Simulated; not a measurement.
# PtCuFe3, revPBE: a self-consistent calculation at fixed positions

Program: an electronic-structure code (development build), plane waves with its own PAW datasets. The system is an isolated atom, molecule or cluster in a periodic box.

## Input

Lengths are in Å, energies in eV and positions fractional. Keys for the starting density, mixing and convergence are left out.

```yaml
crystal:
  lattice:
    - [13.629489, 0.0, 0.0]
    - [0.0, 13.629489, 0.0]
    - [0.0, 0.0, 13.629489]
  atoms:
    - { symbol: Pt, position: [0.5, 0.5, 0.5] }
    - { symbol: Cu, position: [0.499988063, 0.499979324, 0.355181259], spin: 1 }
    - { symbol: Fe, position: [0.380628715, 0.431067097, 0.580334774], spin: 4 }
    - { symbol: Fe, position: [0.619371285, 0.431067097, 0.580334774], spin: 4 }
    - { symbol: Fe, position: [0.5, 0.637824455, 0.580334774], spin: 4 }
kpoints:
  mp_grid: { grid: [1, 1, 1], shift: [0.0, 0.0, 0.0] }
magnetization:
  spin_polarized: true
scf:
  occupations: { method: fermi_dirac }
hamiltonian:
  pseudopotentials: { kind: paw }
  xc: revpbe
basis:
  ecutwfc: 420
```

## Result

- Free energy: -32598.9060 eV per cell, -6519.7812 eV per atom (its zero depends on the PAW datasets)
- Energy extrapolated to zero smearing: -32598.7238 eV per cell
- Valence electrons: 85
- k-points at the start of the run: 1
- Spin: collinear
- Total spin moment of the cell: about 12.6 μB

Electrons near each atom are the smooth valence density's integral over a sphere (radii in Å: Pt 1.40, Cu 1.40, Fe 1.40). The spheres may overlap, only waves up to 11 Å⁻¹ are summed, and the values aren't ionic charges. The spin moments are the program's own, from other spheres that don't overlap.

| Atom | Electrons | Spin moment, μB |
|---|---|---|
| Pt 1 | 17.89 | 0.50 |
| Cu 2 | 19.04 | 0.19 |
| Fe 3 | 15.26 | 3.19 |
| Fe 4 | 15.26 | 3.19 |
| Fe 5 | 15.26 | 3.19 |

Long-wave Fourier components of the smooth valence density, as its integral over the cell times exp(-iG·r), in electrons:

| h k l | d, Å | Re | Im |
|---|---|---|---|
| 0 0 1 | 13.630 | -70.1 | 7.85 |
| 0 1 0 | 13.630 | -74.8 | -1.19 |
| 1 0 0 | 13.630 | -74.8 | 0.00 |
| 0 1 1 | 9.637 | 62.1 | -2.68 |
| 0 1 -1 | 9.637 | 61.0 | 4.72 |
| 1 0 1 | 9.637 | 61.5 | -3.70 |
| 1 0 -1 | 9.637 | 61.5 | 3.70 |
| 1 1 0 | 9.637 | 65.9 | -2.20 |
| 1 -1 0 | 9.637 | 65.9 | 2.21 |
| 1 1 1 | 7.869 | -52.8 | 1.97 |
| 1 1 -1 | 7.869 | -55.0 | 1.82 |
| 1 -1 1 | 7.869 | -55.0 | -1.82 |
| 1 -1 -1 | 7.869 | -52.8 | -1.97 |
| 0 0 2 | 6.815 | 35.4 | -19.8 |

This state isn't known to be the ground state.
